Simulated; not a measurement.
# CuCl2Ca2O2, a composed functional: a self-consistent calculation at fixed positions

Program: an electronic-structure code (development build), plane waves with its own PAW datasets. The cell matches entry 1550295 of the Crystallography Open Database, at 0.973 times its volume per atom.

## Input

Lengths are in Å, energies in eV and positions fractional. Keys for the starting density, mixing and convergence are left out.

```yaml
crystal:
  lattice:
    - [-1.91643609, 1.91643609, 7.44779186]
    - [1.91643609, -1.91643609, 7.44779186]
    - [1.91643609, 1.91643609, -7.44779186]
  atoms:
    - { symbol: Cu, position: [0.5, 0.5, 0.0] }
    - { symbol: Cl, position: [0.31738, 0.31738, 0.0] }
    - { symbol: Cl, position: [0.68262, 0.68262, 0.0] }
    - { symbol: Ca, position: [0.10434, 0.10434, 0.0] }
    - { symbol: Ca, position: [0.89566, 0.89566, 0.0] }
    - { symbol: O, position: [0.5, 0.0, 0.5] }
    - { symbol: O, position: [0.0, 0.5, 0.5] }
kpoints:
  mp_grid: { grid: [5, 5, 7], shift: [0.5, 0.5, 0.5] }
magnetization:
  spin_polarized: false
scf:
  occupations: { method: fermi_dirac }
  lower_state_search: "off"
hamiltonian:
  pseudopotentials: { kind: paw }
  xc:
    exchange: { pbe: { weight: 1.0, kappa: 1.266, mu: 0.1332 } }
    correlation: lyp
basis:
  ecutwfc: 420
```

## Result

- Free energy: -13439.0304 eV per cell, -1919.8615 eV per atom (its zero depends on the PAW datasets)
- Energy extrapolated to zero smearing: -13439.0160 eV per cell
- Valence electrons: 65
- k-points at the start of the run: 54
- Spin: not polarised

Electrons near each atom are the smooth valence density's integral over a sphere (radii in Å: Cu 1.40, Cl 1.28, Ca 1.40, O 0.95). The spheres may overlap, only waves up to 11 Å⁻¹ are summed, and the values aren't ionic charges.

| Atom | Electrons |
|---|---|
| Cu 1 | 19.41 |
| Cl 2 | 6.26 |
| Cl 3 | 6.26 |
| Ca 4 | 8.50 |
| Ca 5 | 8.50 |
| O 6 | 5.70 |
| O 7 | 5.70 |

Long-wave Fourier components of the smooth valence density, as its integral over the cell times exp(-iG·r), in electrons:

| h k l | d, Å | Re | Im |
|---|---|---|---|
| 1 1 -1 | 7.448 | 25.8 | 0.00 |
| 2 2 -2 | 3.724 | 13.3 | 0.00 |
| 1 0 -1 | 3.712 | -9.00 | 0.00 |
| 0 1 0 | 3.712 | -9.00 | 0.00 |
| 0 1 -1 | 3.712 | -9.00 | 0.00 |
| 1 0 0 | 3.712 | -9.00 | 0.00 |
| 2 1 -2 | 3.034 | -12.0 | 0.00 |
| 1 2 -2 | 3.034 | -12.0 | 0.00 |
| 1 2 -1 | 3.034 | -12.0 | 0.00 |
| 2 1 -1 | 3.034 | -12.0 | 0.00 |
| 1 -1 0 | 2.710 | 21.7 | 0.00 |
| 0 0 1 | 2.710 | 21.7 | 0.00 |
| 2 0 -1 | 2.547 | 4.34 | 0.00 |
| 0 2 -1 | 2.547 | 4.34 | 0.00 |

This state isn't known to be the ground state.
